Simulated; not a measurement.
# SnPdSc, HSE06: a self-consistent calculation at fixed positions

Program: an electronic-structure code (development build), plane waves with its own PAW datasets. The cell is a known structure type with other elements put in, then strained and with its atoms displaced. It was generated, and needn't be a real material.

## Input

Lengths are in Å, energies in eV and positions fractional. Keys for the starting density, mixing and convergence are left out.

```yaml
crystal:
  lattice:
    - [0.04801, 3.064982, 3.057406]
    - [3.239901, -0.041452, 3.146868]
    - [3.258181, 3.172725, -0.059733]
  atoms:
    - { symbol: Sn, position: [0.011064, 0.987864, 0.001697] }
    - { symbol: Pd, position: [0.734483, 0.761192, 0.753547] }
    - { symbol: Sc, position: [0.510573, 0.493302, 0.493303] }
kpoints:
  mp_grid: { grid: [4, 3, 3], shift: [0, 0, 0] }
magnetization:
  spin_polarized: false
scf:
  occupations: { method: fermi_dirac }
hamiltonian:
  pseudopotentials: { kind: paw }
  xc: hse06
basis:
  ecutwfc: 420
```

## Result

The hybrid ran on the mesh above. Its free energy and density were then corrected to a 5×5×5 mesh, by adding the change that a PBE run showed between the two meshes.

- Free energy: -15142.3170 eV per cell, -5047.4390 eV per atom (its zero depends on the PAW datasets)
- Valence electrons: 43
- k-points at the start of the run: 19
- Spin: not polarised

Electrons near each atom are the smooth valence density's integral over a sphere (radii in Å: Sn 1.40, Pd 1.40, Sc 1.40). The spheres may overlap, only waves up to 11 Å⁻¹ are summed, and the values aren't ionic charges.

| Atom | Electrons |
|---|---|
| Sn 1 | 12.41 |
| Pd 2 | 17.61 |
| Sc 3 | 9.45 |

Long-wave Fourier components of the smooth valence density, as its integral over the cell times exp(-iG·r), in electrons:

| h k l | d, Å | Re | Im |
|---|---|---|---|
| 0 0 1 | 3.726 | 2.62 | 13.1 |
| 0 1 0 | 3.698 | 3.23 | 13.8 |
| 1 1 1 | 3.630 | 2.33 | -13.5 |
| 1 0 0 | 3.558 | 0.92 | 12.9 |
| 0 1 1 | 3.224 | 2.93 | 2.25 |
| 1 0 1 | 3.136 | 2.82 | -1.75 |
| 1 1 0 | 3.129 | 2.80 | -0.43 |
| 1 1 2 | 2.272 | 19.6 | 0.04 |
| 0 1 -1 | 2.270 | 19.5 | 0.11 |
| 1 2 1 | 2.257 | 19.4 | 0.15 |
| 1 0 -1 | 2.234 | 19.1 | 0.16 |
| 1 -1 0 | 2.225 | 18.9 | 0.05 |
| 2 1 1 | 2.164 | 18.4 | 0.20 |
| 0 1 2 | 1.949 | 0.30 | -7.17 |

This state isn't known to be the ground state.
